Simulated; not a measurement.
# Bi2As2O8, a composed functional: a self-consistent calculation at fixed positions

Program: an electronic-structure code (development build), plane waves with its own PAW datasets. The cell is a known structure type with other elements put in, then strained and with its atoms displaced. It was generated, and needn't be a real material.

## Input

Lengths are in Å, energies in eV and positions fractional. Keys for the starting density, mixing and convergence are left out.

```yaml
crystal:
  lattice:
    - [4.960666, 0.008069, 0.007634]
    - [0.011674, 7.076644, 0.00075]
    - [-0.51807, -0.000357, 4.780287]
  atoms:
    - { symbol: Bi, position: [0.131378, 0.993177, 0.162724] }
    - { symbol: Bi, position: [0.865944, 0.496125, 0.821233] }
    - { symbol: As, position: [0.317572, 0.473085, 0.320012] }
    - { symbol: As, position: [0.700748, 0.99545, 0.661255] }
    - { symbol: O, position: [0.206269, 0.331239, 0.130319] }
    - { symbol: O, position: [0.783755, 0.839168, 0.863472] }
    - { symbol: O, position: [0.112512, 0.665935, 0.291979] }
    - { symbol: O, position: [0.885055, 0.167843, 0.736331] }
    - { symbol: O, position: [0.599033, 0.569854, 0.287095] }
    - { symbol: O, position: [0.385687, 0.06455, 0.70872] }
    - { symbol: O, position: [0.311301, 0.443773, 0.648659] }
    - { symbol: O, position: [0.713651, 0.93067, 0.37474] }
kpoints:
  mp_grid: { grid: [4, 3, 4], shift: [0.5, 0.0, 0.5] }
magnetization:
  spin_polarized: false
scf:
  occupations: { method: fermi_dirac, width: 0.0699 }
  lower_state_search: "off"
hamiltonian:
  pseudopotentials: { kind: paw }
  xc: { exchange: rpbe, correlation: lyp }
basis:
  ecutwfc: 420
```

## Result

- Free energy: -39061.7924 eV per cell, -3255.1494 eV per atom (its zero depends on the PAW datasets)
- Energy extrapolated to zero smearing: -39061.7924 eV per cell
- Valence electrons: 108
- k-points at the start of the run: 24
- Spin: not polarised

Electrons near each atom are the smooth valence density's integral over a sphere (radii in Å: Bi 1.40, As 1.40, O 0.95). The spheres may overlap, only waves up to 11 Å⁻¹ are summed, and the values aren't ionic charges.

| Atom | Electrons |
|---|---|
| Bi 1 | 12.43 |
| Bi 2 | 12.40 |
| As 3 | 19.03 |
| As 4 | 19.61 |
| O 5 | 6.27 |
| O 6 | 6.10 |
| O 7 | 5.80 |
| O 8 | 6.01 |
| O 9 | 5.88 |
| O 10 | 5.78 |
| O 11 | 5.90 |
| O 12 | 6.15 |

Long-wave Fourier components of the smooth valence density, as its integral over the cell times exp(-iG·r), in electrons:

| h k l | d, Å | Re | Im |
|---|---|---|---|
| 0 1 0 | 7.077 | 0.28 | -1.13 |
| 1 0 0 | 4.933 | 5.12 | 0.58 |
| 0 0 1 | 4.781 | -5.56 | 0.69 |
| 1 1 0 | 4.053 | -8.84 | 18.7 |
| 1 -1 0 | 4.040 | 13.0 | 17.7 |
| 0 1 1 | 3.962 | 7.68 | 12.7 |
| 0 1 -1 | 3.961 | -8.47 | -14.2 |
| 1 0 -1 | 3.631 | 43.8 | -2.68 |
| 0 2 0 | 3.538 | 42.7 | 5.02 |
| 1 0 1 | 3.264 | -15.4 | -0.89 |
| 1 1 -1 | 3.234 | -3.99 | -2.36 |
| 1 -1 -1 | 3.228 | 4.49 | 2.18 |
| 1 1 1 | 2.967 | -0.04 | -30.5 |
| 1 -1 1 | 2.961 | 0.97 | -31.1 |

This state isn't known to be the ground state.
